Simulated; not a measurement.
# Ru4V2Te4, PBE: a self-consistent calculation at fixed positions

Program: an electronic-structure code (development build), plane waves with its own PAW datasets. The cell is a known structure type with other elements put in, at an estimated volume. It was generated, and needn't be a real material.

## Input

Lengths are in Å, energies in eV and positions fractional. Keys for the starting density, mixing and convergence are left out.

```yaml
crystal:
  lattice:
    - [3.715522, 0.0, 0.0]
    - [1.857761, -6.043257, 0.0]
    - [0.0, 0.0, -9.111752]
  atoms:
    - { symbol: Ru, position: [0.142, 0.716, 0.931] }
    - { symbol: Ru, position: [0.858, 0.284, 0.431] }
    - { symbol: Ru, position: [0.858, 0.284, 0.069] }
    - { symbol: Ru, position: [0.142, 0.716, 0.569] }
    - { symbol: V, position: [0.406, 0.188, 0.75] }
    - { symbol: V, position: [0.594, 0.812, 0.25] }
    - { symbol: Te, position: [0.755, 0.49, 0.75] }
    - { symbol: Te, position: [0.245, 0.51, 0.25] }
    - { symbol: Te, position: [0.5, 0.0, 0.0] }
    - { symbol: Te, position: [0.5, 0.0, 0.5] }
kpoints:
  mp_grid: { grid: [5, 3, 2], shift: [0.5, 0.0, 0.0] }
magnetization:
  spin_polarized: false
scf:
  occupations: { method: fermi_dirac, width: 0.0269 }
  lower_state_search: "off"
hamiltonian:
  pseudopotentials: { kind: paw }
  xc: pbe
basis:
  ecutwfc: 420
```

## Result

- Free energy: -57252.5516 eV per cell, -5725.2552 eV per atom (its zero depends on the PAW datasets)
- Energy extrapolated to zero smearing: -57252.5242 eV per cell
- Valence electrons: 154
- k-points at the start of the run: 16
- Spin: not polarised

Electrons near each atom are the smooth valence density's integral over a sphere (radii in Å: Ru 1.40, V 1.40, Te 1.40). The spheres may overlap, only waves up to 11 Å⁻¹ are summed, and the values aren't ionic charges.

| Atom | Electrons |
|---|---|
| Ru 1 | 15.00 |
| Ru 2 | 15.00 |
| Ru 3 | 15.00 |
| Ru 4 | 15.00 |
| V 5 | 12.17 |
| V 6 | 12.17 |
| Te 7 | 14.22 |
| Te 8 | 14.22 |
| Te 9 | 14.48 |
| Te 10 | 14.48 |

Long-wave Fourier components of the smooth valence density, as its integral over the cell times exp(-iG·r), in electrons:

| h k l | d, Å | Re | Im |
|---|---|---|---|
| 0 1 0 | 6.043 | -3.08 | 0.00 |
| 0 1 1 | 5.036 | -0.09 | 0.00 |
| 0 1 -1 | 5.036 | 0.09 | 0.00 |
| 0 0 2 | 4.556 | 12.0 | 0.00 |
| 0 1 2 | 3.638 | 29.9 | 0.00 |
| 0 1 -2 | 3.638 | 29.9 | 0.00 |
| 1 0 0 | 3.551 | -8.26 | 0.00 |
| 1 1 0 | 3.551 | -8.26 | 0.00 |
| 1 0 1 | 3.309 | 3.47 | 0.00 |
| 1 0 -1 | 3.309 | -3.47 | 0.00 |
| 1 1 1 | 3.309 | -3.47 | 0.00 |
| 1 1 -1 | 3.309 | 3.47 | 0.00 |
| 0 2 0 | 3.022 | -10.1 | 0.00 |
| 0 2 1 | 2.868 | 15.3 | 0.00 |

This state isn't known to be the ground state.
